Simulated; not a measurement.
# K2H8Al2Pd, r2SCAN: a self-consistent calculation at fixed positions

Program: an electronic-structure code (development build), plane waves with its own PAW datasets. The cell is a crystal's, with a point defect. It was generated, and needn't be a real material.

## Input

Lengths are in Å, energies in eV and positions fractional. Keys for the starting density, mixing and convergence are left out.

```yaml
crystal:
  lattice:
    - [0.007395, 5.604219, -0.0778]
    - [5.545566, 0.007395, -0.115984]
    - [2.9114, 2.896309, -6.607067]
  atoms:
    - { symbol: K, position: [0.384496, 0.131702, 0.755312] }
    - { symbol: K, position: [0.629809, 0.881444, 0.247248] }
    - { symbol: H, position: [0.887976, 0.790763, 0.91574] }
    - { symbol: H, position: [0.296636, 0.18536, 0.414679] }
    - { symbol: H, position: [0.676623, 0.267389, 0.935854] }
    - { symbol: H, position: [0.778736, 0.391305, 0.419229] }
    - { symbol: H, position: [0.113752, 0.21075, 0.072481] }
    - { symbol: H, position: [0.699662, 0.820218, 0.586188] }
    - { symbol: H, position: [0.304434, 0.711318, 0.073556] }
    - { symbol: H, position: [0.222264, 0.611998, 0.589754] }
    - { symbol: Al, position: [0.871626, 0.629304, 0.752933] }
    - { symbol: Al, position: [0.105899, 0.37111, 0.257904] }
    - { symbol: Pd, position: [0.920366, 0.365969, 0.547039] }
kpoints:
  mp_grid: { grid: [4, 4, 3], shift: [0.0, 0.0, 0.0] }
magnetization:
  spin_polarized: false
scf:
  occupations: { method: fermi_dirac }
  lower_state_search: "off"
hamiltonian:
  pseudopotentials: { kind: paw }
  xc: r2scan
total_charge: 2
basis:
  ecutwfc: 500
```

## Result

- Free energy: -11281.3392 eV per cell, -867.7953 eV per atom (its zero depends on the PAW datasets)
- Energy extrapolated to zero smearing: -11281.2588 eV per cell
- Valence electrons: 48
- k-points at the start of the run: 26
- Spin: not polarised

Electrons near each atom are the smooth valence density's integral over a sphere (radii in Å: K 1.40, H 0.66, Al 1.40, Pd 1.40). The spheres may overlap, only waves up to 11 Å⁻¹ are summed, and the values aren't ionic charges.

| Atom | Electrons |
|---|---|
| K 1 | 7.83 |
| K 2 | 7.79 |
| H 3 | 0.59 |
| H 4 | 0.54 |
| H 5 | 0.56 |
| H 6 | 0.79 |
| H 7 | 0.56 |
| H 8 | 0.55 |
| H 9 | 0.57 |
| H 10 | 0.57 |
| Al 11 | 1.82 |
| Al 12 | 2.35 |
| Pd 13 | 17.44 |

Long-wave Fourier components of the smooth valence density, as its integral over the cell times exp(-iG·r), in electrons:

| h k l | d, Å | Re | Im |
|---|---|---|---|
| 0 0 1 | 6.504 | -14.9 | 4.78 |
| 1 0 1 | 5.198 | -8.14 | -3.80 |
| 0 1 1 | 5.177 | 20.2 | 7.47 |
| 1 0 0 | 5.095 | 6.10 | 7.76 |
| 0 1 0 | 5.024 | -2.84 | -11.6 |
| 1 1 1 | 3.943 | 6.09 | 12.1 |
| 1 -1 0 | 3.937 | -13.2 | 4.70 |
| 0 1 2 | 3.486 | -17.4 | -3.09 |
| 1 0 2 | 3.476 | 18.6 | -1.42 |
| 1 1 2 | 3.448 | 3.34 | -10.2 |
| 1 0 -1 | 3.384 | -14.2 | -8.58 |
| 1 -1 -1 | 3.383 | 0.26 | -0.85 |
| 1 -1 1 | 3.353 | 22.4 | -7.52 |
| 0 1 -1 | 3.348 | 0.39 | 11.6 |

This state isn't known to be the ground state.
